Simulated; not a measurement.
# EuSbSr2O6, PBE: a self-consistent calculation at fixed positions

Program: an electronic-structure code (development build), plane waves with its own PAW datasets. The cell is a known structure type with other elements put in, at an estimated volume. It was generated, and needn't be a real material.

## Input

Lengths are in Å, energies in eV and positions fractional. Keys for the starting density, mixing and convergence are left out.

```yaml
crystal:
  lattice:
    - [0.0, 4.31850657, 4.31850657]
    - [4.31850657, 0.0, 4.31850657]
    - [4.31850657, 4.31850657, 0.0]
  atoms:
    - { symbol: Eu, position: [0.0, 0.0, 0.0], spin: 6.0 }
    - { symbol: Sb, position: [0.5, 0.5, 0.5] }
    - { symbol: Sr, position: [0.25, 0.25, 0.25] }
    - { symbol: Sr, position: [0.75, 0.75, 0.75] }
    - { symbol: O, position: [0.729245917, 0.270754083, 0.270754083] }
    - { symbol: O, position: [0.270754083, 0.729245917, 0.729245917] }
    - { symbol: O, position: [0.270754083, 0.729245917, 0.270754083] }
    - { symbol: O, position: [0.729245917, 0.270754083, 0.729245917] }
    - { symbol: O, position: [0.270754083, 0.270754083, 0.729245917] }
    - { symbol: O, position: [0.729245917, 0.729245917, 0.270754083] }
kpoints:
  mp_grid: { grid: [4, 4, 4], shift: [0.0, 0.0, 0.0] }
magnetization:
  spin_polarized: true
scf:
  occupations: { method: gaussian, width: 0.086 }
hamiltonian:
  pseudopotentials: { kind: paw }
  xc: pbe
basis:
  ecutwfc: 420
```

## Result

- Free energy: -25752.8088 eV per cell, -2575.2809 eV per atom (its zero depends on the PAW datasets)
- Energy extrapolated to zero smearing: -25752.7946 eV per cell
- Valence electrons: 88
- k-points at the start of the run: 8
- Spin: collinear
- Total spin moment of the cell: about 6.0 μB

Electrons near each atom are the smooth valence density's integral over a sphere (radii in Å: Eu 1.40, Sb 1.40, Sr 1.40, O 0.95). The spheres may overlap, only waves up to 11 Å⁻¹ are summed, and the values aren't ionic charges. The spin moments are the program's own, from other spheres that don't overlap.

| Atom | Electrons | Spin moment, μB |
|---|---|---|
| Eu 1 | 14.80 | 6.00 |
| Sb 2 | 14.03 | 0.00 |
| Sr 3 | 7.90 | 0.00 |
| Sr 4 | 7.90 | 0.00 |
| O 5 | 5.68 | -0.04 |
| O 6 | 5.68 | -0.04 |
| O 7 | 5.68 | -0.04 |
| O 8 | 5.68 | -0.04 |
| O 9 | 5.68 | -0.04 |
| O 10 | 5.68 | -0.04 |

Long-wave Fourier components of the smooth valence density, as the integral over the cell of the density times exp(-iG·r), in electrons:

| h k l | d, Å | Re | Im |
|---|---|---|---|
| 0 0 1 | 4.987 | -2.80 | 0.00 |
| 0 1 0 | 4.987 | -2.80 | 0.00 |
| 1 0 0 | 4.987 | -2.80 | 0.00 |
| 1 1 1 | 4.987 | -2.80 | 0.00 |
| 0 1 1 | 4.319 | 21.6 | 0.00 |
| 1 0 1 | 4.319 | 21.6 | 0.00 |
| 1 1 0 | 4.319 | 21.6 | 0.00 |
| 0 1 -1 | 3.054 | 19.3 | 0.00 |
| 1 0 -1 | 3.054 | 19.3 | 0.00 |
| 1 1 2 | 3.054 | 19.3 | 0.00 |
| 1 2 1 | 3.054 | 19.3 | 0.00 |
| 1 -1 0 | 3.054 | 19.3 | 0.00 |
| 2 1 1 | 3.054 | 19.3 | 0.00 |
| 0 1 2 | 2.604 | 1.63 | 0.00 |

This state isn't known to be the ground state.
